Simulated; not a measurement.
# Sb3W2PdSrZrO3, a composed functional: a self-consistent calculation at fixed positions

Program: an electronic-structure code (development build), plane waves with its own PAW datasets. The cell is a stack of two films. It was generated, and needn't be a real material.

## Input

Lengths are in Å, energies in eV and positions fractional. Keys for the starting density, mixing and convergence are left out.

```yaml
crystal:
  lattice:
    - [4.151913, 0.097454, -0.066716]
    - [0.097454, 4.028002, 0.006852]
    - [-0.223507, 0.022955, 14.039481]
  atoms:
    - { symbol: Sb, position: [0.849365, 0.136204, 0.14755] }
    - { symbol: Sb, position: [0.393836, 0.600415, 0.303701] }
    - { symbol: W, position: [0.891902, 0.096474, 0.366217] }
    - { symbol: W, position: [0.37464, 0.624192, 0.084122] }
    - { symbol: Sb, position: [0.400174, 0.087545, 0.530694] }
    - { symbol: Pd, position: [0.891868, 0.603383, 0.538167] }
    - { symbol: Sr, position: [0.605896, 0.827955, 0.908799] }
    - { symbol: Zr, position: [0.11762, 0.342132, 0.739584] }
    - { symbol: O, position: [0.132821, 0.849329, 0.75897] }
    - { symbol: O, position: [0.164846, 0.351172, 0.893115] }
    - { symbol: O, position: [0.639007, 0.35127, 0.752307] }
kpoints:
  mp_grid: { grid: [4, 5, 2], shift: [0.5, 0.5, 0.5] }
magnetization:
  spin_polarized: false
scf:
  occupations: { method: gaussian, width: 0.1017 }
  lower_state_search: "off"
hamiltonian:
  pseudopotentials: { kind: paw }
  xc: { exchange: r2scan, correlation: pbesol }
basis:
  ecutwfc: 500
```

## Result

- Free energy: -56811.8013 eV per cell, -5164.7092 eV per atom (its zero depends on the PAW datasets)
- Energy extrapolated to zero smearing: -56811.7814 eV per cell
- Valence electrons: 131
- k-points at the start of the run: 20
- Spin: not polarised

Electrons near each atom are the smooth valence density's integral over a sphere (radii in Å: Sb 1.40, W 1.40, Pd 1.40, Sr 1.40, Zr 1.40, O 0.95). The spheres may overlap, only waves up to 11 Å⁻¹ are summed, and the values aren't ionic charges.

| Atom | Electrons |
|---|---|
| Sb 1 | 13.04 |
| Sb 2 | 13.03 |
| W 3 | 11.96 |
| W 4 | 12.05 |
| Sb 5 | 13.00 |
| Pd 6 | 17.16 |
| Sr 7 | 8.02 |
| Zr 8 | 10.33 |
| O 9 | 5.77 |
| O 10 | 5.59 |
| O 11 | 5.74 |

Long-wave Fourier components of the smooth valence density, as its integral over the cell times exp(-iG·r), in electrons:

| h k l | d, Å | Re | Im |
|---|---|---|---|
| 0 0 1 | 14.034 | -12.4 | -2.99 |
| 0 0 2 | 7.017 | 0.48 | -2.85 |
| 0 0 3 | 4.678 | -16.8 | -5.82 |
| 1 0 0 | 4.147 | 4.25 | -1.90 |
| 0 1 0 | 4.025 | -6.99 | -2.80 |
| 1 0 -1 | 4.012 | -14.9 | -11.3 |
| 1 0 1 | 3.942 | -1.62 | 1.74 |
| 0 1 1 | 3.873 | 2.19 | -3.80 |
| 0 1 -1 | 3.864 | -5.48 | 6.41 |
| 1 0 -2 | 3.621 | -7.51 | 7.83 |
| 1 0 2 | 3.521 | -0.48 | 3.74 |
| 0 0 4 | 3.509 | 4.20 | -24.3 |
| 0 1 2 | 3.498 | 2.85 | 12.5 |
| 0 1 -2 | 3.484 | 4.12 | 7.07 |

This state isn't known to be the ground state.
